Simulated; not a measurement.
# BaVO3, HSE06: a self-consistent calculation at fixed positions

Program: an electronic-structure code (development build), plane waves with its own PAW datasets. The cell is a known structure type with other elements put in, at an estimated volume. It was generated, and needn't be a real material.

## Input

Lengths are in Å, energies in eV and positions fractional. Keys for the starting density, mixing and convergence are left out.

```yaml
crystal:
  lattice:
    - [4.00938773, 0.0, 0.0]
    - [0.01126633, 4.0093676, 0.0]
    - [0.01126633, 0.01123614, 4.00935854]
  atoms:
    - { symbol: Ba, position: [0.0, 0.0, 0.0], spin: 0.0 }
    - { symbol: V, position: [0.4872, 0.4872, 0.4872], spin: 2.0 }
    - { symbol: O, position: [0.5109, 0.5109, 0.0193], spin: 0.0 }
    - { symbol: O, position: [0.0193, 0.5109, 0.5109], spin: 0.0 }
    - { symbol: O, position: [0.5109, 0.0193, 0.5109], spin: 0.0 }
kpoints:
  mp_grid: { grid: [5, 5, 5], shift: [0, 0, 0] }
magnetization:
  spin_polarized: true
scf:
  occupations: { method: fermi_dirac, width: 0.065 }
hamiltonian:
  pseudopotentials: { kind: paw }
  xc: hse06
basis:
  ecutwfc: 420
```

## Result

- Free energy: -10573.1723 eV per cell, -2114.6345 eV per atom (its zero depends on the PAW datasets)
- Energy extrapolated to zero smearing: -10573.1723 eV per cell
- Valence electrons: 41
- k-points at the start of the run: 19
- Spin: collinear
- Total spin moment of the cell: about 1.0 μB

Electrons near each atom are the smooth valence density's integral over a sphere (radii in Å: Ba 1.40, V 1.40, O 0.95). The spheres may overlap, only waves up to 11 Å⁻¹ are summed, and the values aren't ionic charges. The spin moments are the program's own, from other spheres that don't overlap.

| Atom | Electrons | Spin moment, μB |
|---|---|---|
| Ba 1 | 7.42 | 0.00 |
| V 2 | 12.90 | 0.80 |
| O 3 | 5.73 | -0.01 |
| O 4 | 5.73 | -0.01 |
| O 5 | 5.73 | -0.01 |

Long-wave Fourier components of the smooth valence density, as the integral over the cell of the density times exp(-iG·r), in electrons:

| h k l | d, Å | Re | Im |
|---|---|---|---|
| 0 0 1 | 4.009 | -9.51 | -0.72 |
| 1 0 0 | 4.009 | -9.51 | -0.72 |
| 0 1 0 | 4.009 | -9.51 | -0.72 |
| 0 1 1 | 2.839 | 6.46 | 2.36 |
| 1 0 1 | 2.839 | 6.46 | 2.36 |
| 1 1 0 | 2.839 | 6.46 | 2.36 |
| 0 1 -1 | 2.831 | 6.52 | 0.00 |
| 1 0 -1 | 2.831 | 6.52 | 0.00 |
| 1 -1 0 | 2.831 | 6.52 | 0.00 |
| 1 1 1 | 2.321 | 6.09 | -4.45 |
| 1 1 -1 | 2.313 | 6.11 | -1.49 |
| 1 -1 1 | 2.313 | 6.11 | -1.49 |
| 1 -1 -1 | 2.313 | 6.11 | 1.49 |
| 0 0 2 | 2.005 | 15.5 | -0.69 |

This state isn't known to be the ground state. A hybrid can settle in a wrong state on a partly filled d or f shell, so these values are doubtful.
